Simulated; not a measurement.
# Ho2C4, a composed functional: a self-consistent calculation at fixed positions

Program: an electronic-structure code (development build), plane waves with its own PAW datasets. The cell is strained, with displaced atoms. It was generated, and needn't be a real material. It carries a charge of +1 e.

## Input

Lengths are in Å, energies in eV and positions fractional. Keys for the starting density, mixing and convergence are left out.

```yaml
crystal:
  lattice:
    - [-1.837858, 1.83559, 3.091106]
    - [3.611203, -0.022785, -0.024722]
    - [1.792287, 5.409365, -3.060396]
  atoms:
    - { symbol: Ho, position: [0.978133, 0.977751, 0.999165] }
    - { symbol: Ho, position: [0.48233, 0.996836, 0.491119] }
    - { symbol: C, position: [0.057921, 0.381679, 0.324011] }
    - { symbol: C, position: [0.587794, 0.413391, 0.799678] }
    - { symbol: C, position: [0.414199, 0.61978, 0.180347] }
    - { symbol: C, position: [0.896988, 0.617118, 0.700582] }
kpoints:
  mp_grid: { grid: [5, 6, 3], shift: [0.0, 0.0, 0.5] }
magnetization:
  spin_polarized: false
scf:
  occupations: { method: fermi_dirac }
  lower_state_search: standard
hamiltonian:
  pseudopotentials: { kind: paw }
  xc: { exchange: r2scan, correlation: pbe }
total_charge: 1
basis:
  ecutwfc: 500
```

## Result

- Free energy: -23672.2559 eV per cell, -3945.3760 eV per atom (its zero depends on the PAW datasets)
- Energy extrapolated to zero smearing: -23671.9286 eV per cell
- Valence electrons: 57
- k-points at the start of the run: 46
- Spin: not polarised

Electrons near each atom are the smooth valence density's integral over a sphere (radii in Å: Ho 1.40, C 1.06). The spheres may overlap, only waves up to 11 Å⁻¹ are summed, and the values aren't ionic charges.

| Atom | Electrons |
|---|---|
| Ho 1 | 18.80 |
| Ho 2 | 18.80 |
| C 3 | 3.76 |
| C 4 | 4.29 |
| C 5 | 3.75 |
| C 6 | 4.29 |

Long-wave Fourier components of the smooth valence density, as the integral over the cell of the density times exp(-iG·r), in electrons:

| h k l | d, Å | Re | Im |
|---|---|---|---|
| 0 0 1 | 6.217 | -0.05 | -0.56 |
| 1 0 0 | 3.577 | 0.00 | 1.13 |
| 1 -1 0 | 3.152 | 0.32 | -1.45 |
| 1 0 1 | 3.131 | 19.7 | 3.81 |
| 1 -1 -1 | 3.131 | 20.5 | -0.54 |
| 0 0 2 | 3.109 | 20.5 | 1.78 |
| 0 1 1 | 3.104 | -0.48 | 0.93 |
| 0 1 0 | 3.094 | 20.0 | 2.60 |
| 1 0 -1 | 3.071 | 28.2 | 2.60 |
| 1 -1 1 | 2.573 | 31.7 | 2.67 |
| 0 1 2 | 2.541 | 31.2 | 2.80 |
| 1 -1 -2 | 2.539 | -0.20 | 1.26 |
| 0 1 -1 | 2.525 | 0.12 | 2.92 |
| 1 0 2 | 2.373 | 0.10 | -0.84 |

This state isn't known to be the ground state. Spin polarisation was switched off, and a magnetic state may lie much lower.
